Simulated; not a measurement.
# K3Ni6In27, PBE: a self-consistent calculation at fixed positions

Program: an electronic-structure code (development build), plane waves with its own PAW datasets. The cell is a slab in vacuum. It was generated, and needn't be a real material.

## Input

Lengths are in Å, energies in eV and positions fractional. Keys for the starting density, mixing and convergence are left out.

```yaml
crystal:
  lattice:
    - [9.875309, 0.0, 0.0]
    - [1.823594, 9.956599, 0.0]
    - [0.0, 0.0, 25.59602729]
  atoms:
    - { symbol: K, position: [0.075377, 0.909287, 0.3489371] }
    - { symbol: K, position: [0.340983, 0.69401, 0.47435257] }
    - { symbol: K, position: [0.583216, 0.487482, 0.59019103] }
    - { symbol: Ni, position: [0.387339, 0.295655, 0.3441783] }
    - { symbol: Ni, position: [0.681632, 0.019936, 0.48424694] }
    - { symbol: Ni, position: [0.949229, 0.79082, 0.60932414] }
    - { symbol: Ni, position: [0.724655, 0.594533, 0.36291574] }
    - { symbol: Ni, position: [0.004757, 0.366794, 0.47446533] }
    - { symbol: Ni, position: [0.242258, 0.129441, 0.60031631] }
    - { symbol: In, position: [0.391809, 0.035932, 0.42079851] }
    - { symbol: In, position: [0.661456, 0.811791, 0.543709] }
    - { symbol: In, position: [0.930768, 0.548826, 0.66791722] }
    - { symbol: In, position: [0.911831, 0.320067, 0.36883926] }
    - { symbol: In, position: [0.131306, 0.087479, 0.48877144] }
    - { symbol: In, position: [0.389218, 0.867051, 0.60721887] }
    - { symbol: In, position: [0.641907, 0.143165, 0.36226215] }
    - { symbol: In, position: [0.947366, 0.899562, 0.50030452] }
    - { symbol: In, position: [0.177833, 0.654842, 0.60842883] }
    - { symbol: In, position: [0.018633, 0.618214, 0.4167993] }
    - { symbol: In, position: [0.25659, 0.3588, 0.54235725] }
    - { symbol: In, position: [0.52032, 0.143394, 0.65416612] }
    - { symbol: In, position: [0.235099, 0.538866, 0.33208278] }
    - { symbol: In, position: [0.52278, 0.311195, 0.45127225] }
    - { symbol: In, position: [0.77728, 0.082202, 0.5891546] }
    - { symbol: In, position: [0.481187, 0.730972, 0.35183167] }
    - { symbol: In, position: [0.716298, 0.516989, 0.45629236] }
    - { symbol: In, position: [0.966956, 0.277501, 0.59118627] }
    - { symbol: In, position: [0.188855, 0.302422, 0.42130153] }
    - { symbol: In, position: [0.457643, 0.075301, 0.53893466] }
    - { symbol: In, position: [0.722531, 0.838041, 0.65840232] }
    - { symbol: In, position: [0.569027, 0.415455, 0.35420162] }
    - { symbol: In, position: [0.833013, 0.197954, 0.48833189] }
    - { symbol: In, position: [0.119794, 0.965983, 0.59033147] }
    - { symbol: In, position: [0.671315, 0.799036, 0.42476057] }
    - { symbol: In, position: [0.949726, 0.594826, 0.54449088] }
    - { symbol: In, position: [0.182201, 0.34746, 0.65633553] }
kpoints:
  mp_grid: { grid: [2, 2, 1], shift: [0.0, 0.5, 0.0] }
magnetization:
  spin_polarized: false
scf:
  occupations: { method: methfessel_paxton, width: 0.0398 }
  lower_state_search: "off"
hamiltonian:
  pseudopotentials: { kind: paw }
  xc: pbe
efield:
  axis: 3
  dipole_correction: true
basis:
  ecutwfc: 420
```

## Result

- Free energy: -190785.9184 eV per cell, -5299.6088 eV per atom (its zero depends on the PAW datasets)
- Energy extrapolated to zero smearing: -190785.9193 eV per cell
- Valence electrons: 486
- k-points at the start of the run: 2
- Spin: not polarised

Electrons near each atom are the smooth valence density's integral over a sphere (radii in Å: K 1.40, Ni 1.38, In 1.40). The spheres may overlap, only waves up to 11 Å⁻¹ are summed, and the values aren't ionic charges.

| Atom | Electrons |
|---|---|
| K 1 | 7.79 |
| K 2 | 7.82 |
| K 3 | 7.80 |
| Ni 4 | 17.45 |
| Ni 5 | 17.54 |
| Ni 6 | 17.60 |
| Ni 7 | 17.50 |
| Ni 8 | 17.62 |
| Ni 9 | 17.75 |
| In 10 | 11.38 |
| In 11 | 11.48 |
| In 12 | 11.36 |
| In 13 | 11.33 |
| In 14 | 11.51 |
| In 15 | 11.46 |
| In 16 | 11.42 |
| In 17 | 11.46 |
| In 18 | 11.48 |
| In 19 | 11.35 |
| In 20 | 11.39 |
| In 21 | 11.32 |
| In 22 | 11.35 |
| In 23 | 11.46 |
| In 24 | 11.46 |
| In 25 | 11.43 |
| In 26 | 11.46 |
| In 27 | 11.43 |
| In 28 | 11.60 |
| In 29 | 11.54 |
| In 30 | 11.40 |
| In 31 | 11.65 |
| In 32 | 11.55 |
| In 33 | 11.72 |
| In 34 | 11.50 |
| In 35 | 11.43 |
| In 36 | 11.45 |

Long-wave Fourier components of the smooth valence density, as its integral over the cell times exp(-iG·r), in electrons:

| h k l | d, Å | Re | Im |
|---|---|---|---|
| 0 0 1 | 25.596 | -385 | -6.03 |
| 0 0 2 | 12.798 | 156 | 1.42 |
| 0 1 0 | 9.957 | 1.87 | -32.0 |
| 1 0 0 | 9.714 | 14.3 | 13.5 |
| 0 1 1 | 9.279 | -31.1 | 70.5 |
| 0 1 -1 | 9.279 | 3.04 | -14.5 |
| 1 0 1 | 9.082 | -8.04 | 26.4 |
| 1 0 -1 | 9.082 | -30.1 | -56.3 |
| 0 0 3 | 8.532 | 43.3 | 12.7 |
| 0 1 2 | 7.859 | 60.8 | -79.0 |
| 0 1 -2 | 7.859 | 11.9 | 40.0 |
| 1 0 2 | 7.737 | 2.45 | -35.1 |
| 1 0 -2 | 7.737 | 53.1 | 70.5 |
| 1 1 0 | 7.679 | -75.4 | 17.2 |

This state isn't known to be the ground state.
